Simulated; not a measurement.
# O7SrAl2B2, a composed functional: a self-consistent calculation at fixed positions

Program: an electronic-structure code (development build), plane waves with its own PAW datasets. The cell matches entry 1521340 of the Crystallography Open Database, at 0.991 times its volume per atom.

## Input

Lengths are in Å, energies in eV and positions fractional. Keys for the starting density, mixing and convergence are left out.

```yaml
crystal:
  lattice:
    - [2.444257, 4.23357, 0.0]
    - [-2.444257, 4.23357, 0.0]
    - [0.0, -2.822377, 7.95359]
  atoms:
    - { symbol: O, position: [0.5, 0.4999, 0.4999] }
    - { symbol: O, position: [0.3205, 0.9572, 0.7927] }
    - { symbol: O, position: [0.515, 0.3205, 0.7927] }
    - { symbol: O, position: [0.9572, 0.515, 0.7927] }
    - { symbol: O, position: [0.485, 0.0428, 0.2073] }
    - { symbol: O, position: [0.0428, 0.6795, 0.2073] }
    - { symbol: O, position: [0.6795, 0.485, 0.2073] }
    - { symbol: Sr, position: [0.0, 0.0, 0.0] }
    - { symbol: Al, position: [0.5704, 0.5703, 0.7111] }
    - { symbol: Al, position: [0.4296, 0.4297, 0.2889] }
    - { symbol: B, position: [0.7353, 0.7352, 0.2058] }
    - { symbol: B, position: [0.2647, 0.2648, 0.7942] }
kpoints:
  mp_grid: { grid: [4, 4, 3], shift: [0.0, 0.0, 0.0] }
magnetization:
  spin_polarized: false
scf:
  occupations: { method: fermi_dirac }
  lower_state_search: "off"
hamiltonian:
  pseudopotentials: { kind: paw }
  xc:
    exchange: { pbe: { weight: 1.0, kappa: 0.94, mu: 0.1645 } }
    correlation: pbe
basis:
  ecutwfc: 420
```

## Result

- Free energy: -8838.7834 eV per cell, -736.5653 eV per atom (its zero depends on the PAW datasets)
- Energy extrapolated to zero smearing: -8838.7834 eV per cell
- Valence electrons: 64
- k-points at the start of the run: 26
- Spin: not polarised

Electrons near each atom are the smooth valence density's integral over a sphere (radii in Å: O 0.95, Sr 1.40, Al 1.40, B 1.15). The spheres may overlap, only waves up to 11 Å⁻¹ are summed, and the values aren't ionic charges.

| Atom | Electrons |
|---|---|
| O 1 | 5.87 |
| O 2 | 5.96 |
| O 3 | 5.96 |
| O 4 | 5.96 |
| O 5 | 5.96 |
| O 6 | 5.96 |
| O 7 | 5.96 |
| Sr 8 | 8.04 |
| Al 9 | 5.03 |
| Al 10 | 5.03 |
| B 11 | 5.22 |
| B 12 | 5.22 |

Long-wave Fourier components of the smooth valence density, as its integral over the cell times exp(-iG·r), in electrons:

| h k l | d, Å | Re | Im |
|---|---|---|---|
| 0 0 1 | 7.954 | 12.1 | 0.00 |
| 0 1 0 | 4.168 | -6.20 | 0.00 |
| 1 0 0 | 4.168 | -6.20 | 0.00 |
| 1 1 -1 | 4.168 | -6.20 | 0.00 |
| 0 1 -1 | 3.990 | 2.82 | 0.00 |
| 1 0 -1 | 3.990 | 2.83 | 0.00 |
| 1 1 0 | 3.990 | 2.83 | 0.00 |
| 0 0 2 | 3.977 | -19.9 | 0.01 |
| 0 1 1 | 3.453 | 16.7 | 0.01 |
| 1 0 1 | 3.453 | 16.7 | 0.00 |
| 1 1 -2 | 3.452 | 16.7 | 0.00 |
| 0 1 -2 | 3.167 | 0.78 | 0.00 |
| 1 0 -2 | 3.167 | 0.78 | 0.01 |
| 1 1 1 | 3.167 | 0.78 | -0.01 |

This state isn't known to be the ground state.
